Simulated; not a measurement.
# F6NaBiCs2, a composed functional: a self-consistent calculation at fixed positions

Program: an electronic-structure code (development build), plane waves with its own PAW datasets. The cell is strained, with displaced atoms. It was generated, and needn't be a real material.

## Input

Lengths are in Å, energies in eV and positions fractional. Keys for the starting density, mixing and convergence are left out.

```yaml
crystal:
  lattice:
    - [-0.034605, 4.557144, 4.64818]
    - [4.645657, -0.090096, 4.703671]
    - [4.563348, 4.530327, -0.007788]
  atoms:
    - { symbol: F, position: [0.767956, 0.225562, 0.249637] }
    - { symbol: F, position: [0.235758, 0.747065, 0.249435] }
    - { symbol: F, position: [0.24516, 0.756236, 0.758077] }
    - { symbol: F, position: [0.757366, 0.236132, 0.749999] }
    - { symbol: F, position: [0.223692, 0.250904, 0.768346] }
    - { symbol: F, position: [0.765311, 0.770335, 0.225173] }
    - { symbol: Na, position: [0.501693, 0.500186, 0.501502] }
    - { symbol: Bi, position: [0.006161, 0.001781, 0.995082] }
    - { symbol: Cs, position: [0.249218, 0.250458, 0.256998] }
    - { symbol: Cs, position: [0.751026, 0.753812, 0.749895] }
kpoints:
  mp_grid: { grid: [4, 4, 4], shift: [0.5, 0.5, 0.5] }
magnetization:
  spin_polarized: false
scf:
  occupations: { method: gaussian, width: 0.0249 }
  lower_state_search: "off"
hamiltonian:
  pseudopotentials: { kind: paw }
  xc: { exchange: b88, correlation: none }
basis:
  ecutwfc: 420
```

## Result

- Free energy: -29823.0205 eV per cell, -2982.3020 eV per atom (its zero depends on the PAW datasets)
- Energy extrapolated to zero smearing: -29823.0205 eV per cell
- Valence electrons: 84
- k-points at the start of the run: 32
- Spin: not polarised

Electrons near each atom are the smooth valence density's integral over a sphere (radii in Å: F 0.96, Na 1.40, Bi 1.40, Cs 1.40). The spheres may overlap, only waves up to 11 Å⁻¹ are summed, and the values aren't ionic charges.

| Atom | Electrons |
|---|---|
| F 1 | 6.70 |
| F 2 | 6.69 |
| F 3 | 6.69 |
| F 4 | 6.69 |
| F 5 | 6.70 |
| F 6 | 6.69 |
| Na 7 | 8.28 |
| Bi 8 | 12.72 |
| Cs 9 | 6.68 |
| Cs 10 | 6.68 |

Long-wave Fourier components of the smooth valence density, as its integral over the cell times exp(-iG·r), in electrons:

| h k l | d, Å | Re | Im |
|---|---|---|---|
| 0 1 0 | 5.434 | 6.41 | -0.08 |
| 1 0 0 | 5.349 | 7.33 | -0.32 |
| 0 0 1 | 5.306 | 5.55 | 0.48 |
| 1 1 1 | 5.294 | 5.61 | -0.01 |
| 1 1 0 | 4.679 | 20.7 | 1.11 |
| 0 1 1 | 4.620 | 20.5 | 0.20 |
| 1 0 1 | 4.587 | 20.5 | -0.43 |
| 1 2 1 | 3.304 | 11.1 | 1.08 |
| 0 1 -1 | 3.298 | 11.2 | 1.10 |
| 1 -1 0 | 3.297 | 11.1 | 2.45 |
| 1 0 -1 | 3.272 | 11.3 | -0.19 |
| 2 1 1 | 3.254 | 11.0 | -2.92 |
| 1 1 2 | 3.215 | 10.6 | -0.92 |
| 1 2 0 | 2.838 | -0.62 | -0.01 |

This state isn't known to be the ground state.
